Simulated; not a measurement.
# Cs2Zn8As6, PBEsol: a self-consistent calculation at fixed positions

Program: an electronic-structure code (development build), plane waves with its own PAW datasets. The cell is a slab in vacuum. It was generated, and needn't be a real material.

## Input

Lengths are in Å, energies in eV and positions fractional. Keys for the starting density, mixing and convergence are left out.

```yaml
crystal:
  lattice:
    - [10.354522, 0.0, 0.0]
    - [0.024021, -4.177796, 0.0]
    - [0.0, 0.0, 24.90785587]
  atoms:
    - { symbol: Cs, position: [0.502384, 0.004201, 0.37248018] }
    - { symbol: Cs, position: [0.500827, 0.940268, 0.54074436] }
    - { symbol: Zn, position: [0.848201, 0.986892, 0.45574835] }
    - { symbol: Zn, position: [0.851087, 0.946954, 0.62803095] }
    - { symbol: Zn, position: [0.84567, 0.475351, 0.37221429] }
    - { symbol: Zn, position: [0.850994, 0.461585, 0.54580481] }
    - { symbol: Zn, position: [0.160811, 0.983177, 0.45701325] }
    - { symbol: Zn, position: [0.164163, 0.944805, 0.62915817] }
    - { symbol: Zn, position: [0.15167, 0.476132, 0.37200778] }
    - { symbol: Zn, position: [0.163075, 0.459177, 0.54275787] }
    - { symbol: As, position: [0.709849, 0.486135, 0.45978054] }
    - { symbol: As, position: [0.717283, 0.442573, 0.62969597] }
    - { symbol: As, position: [0.28651, 0.478161, 0.45721288] }
    - { symbol: As, position: [0.297035, 0.437618, 0.62906008] }
    - { symbol: As, position: [0.006728, 0.986366, 0.37030404] }
    - { symbol: As, position: [0.998928, 0.967083, 0.54299364] }
kpoints:
  mp_grid: { grid: [2, 4, 1], shift: [0.5, 0.0, 0.0] }
magnetization:
  spin_polarized: false
scf:
  occupations: { method: fermi_dirac }
hamiltonian:
  pseudopotentials: { kind: paw }
  xc: pbesol
basis:
  ecutwfc: 420
efield:
  axis: 3
  dipole_correction: true
  amplitude: -0.232
```

## Result

- Free energy: -66297.1430 eV per cell, -4143.5714 eV per atom (its zero depends on the PAW datasets)
- Energy extrapolated to zero smearing: -66297.0776 eV per cell
- Valence electrons: 204
- k-points at the start of the run: 4
- Spin: not polarised

Electrons near each atom are the smooth valence density's integral over a sphere (radii in Å: Cs 1.40, Zn 1.40, As 1.40). The spheres may overlap, only waves up to 11 Å⁻¹ are summed, and the values aren't ionic charges.

| Atom | Electrons |
|---|---|
| Cs 1 | 6.69 |
| Cs 2 | 6.70 |
| Zn 3 | 11.24 |
| Zn 4 | 11.17 |
| Zn 5 | 11.07 |
| Zn 6 | 11.29 |
| Zn 7 | 11.30 |
| Zn 8 | 11.13 |
| Zn 9 | 11.16 |
| Zn 10 | 11.24 |
| As 11 | 14.10 |
| As 12 | 13.96 |
| As 13 | 14.18 |
| As 14 | 13.96 |
| As 15 | 14.08 |
| As 16 | 14.20 |

Long-wave Fourier components of the smooth valence density, as its integral over the cell times exp(-iG·r), in electrons:

| h k l | d, Å | Re | Im |
|---|---|---|---|
| 0 0 1 | 24.908 | -167 | 3.34 |
| 0 0 2 | 12.454 | 80.3 | -3.54 |
| 1 0 0 | 10.354 | 50.5 | -1.52 |
| 1 0 1 | 9.561 | -41.8 | -5.50 |
| 1 0 -1 | 9.561 | -41.1 | 8.06 |
| 0 0 3 | 8.303 | 6.02 | -0.53 |
| 1 0 2 | 7.962 | 20.2 | 6.38 |
| 1 0 -2 | 7.962 | 19.0 | -7.76 |
| 1 0 3 | 6.477 | 1.84 | 1.17 |
| 1 0 -3 | 6.477 | 3.21 | -0.94 |
| 0 0 4 | 6.227 | -47.3 | 7.11 |
| 1 0 4 | 5.336 | -13.1 | -13.5 |
| 1 0 -4 | 5.336 | -14.2 | 13.8 |
| 2 0 0 | 5.177 | -39.1 | 2.17 |

This state isn't known to be the ground state.
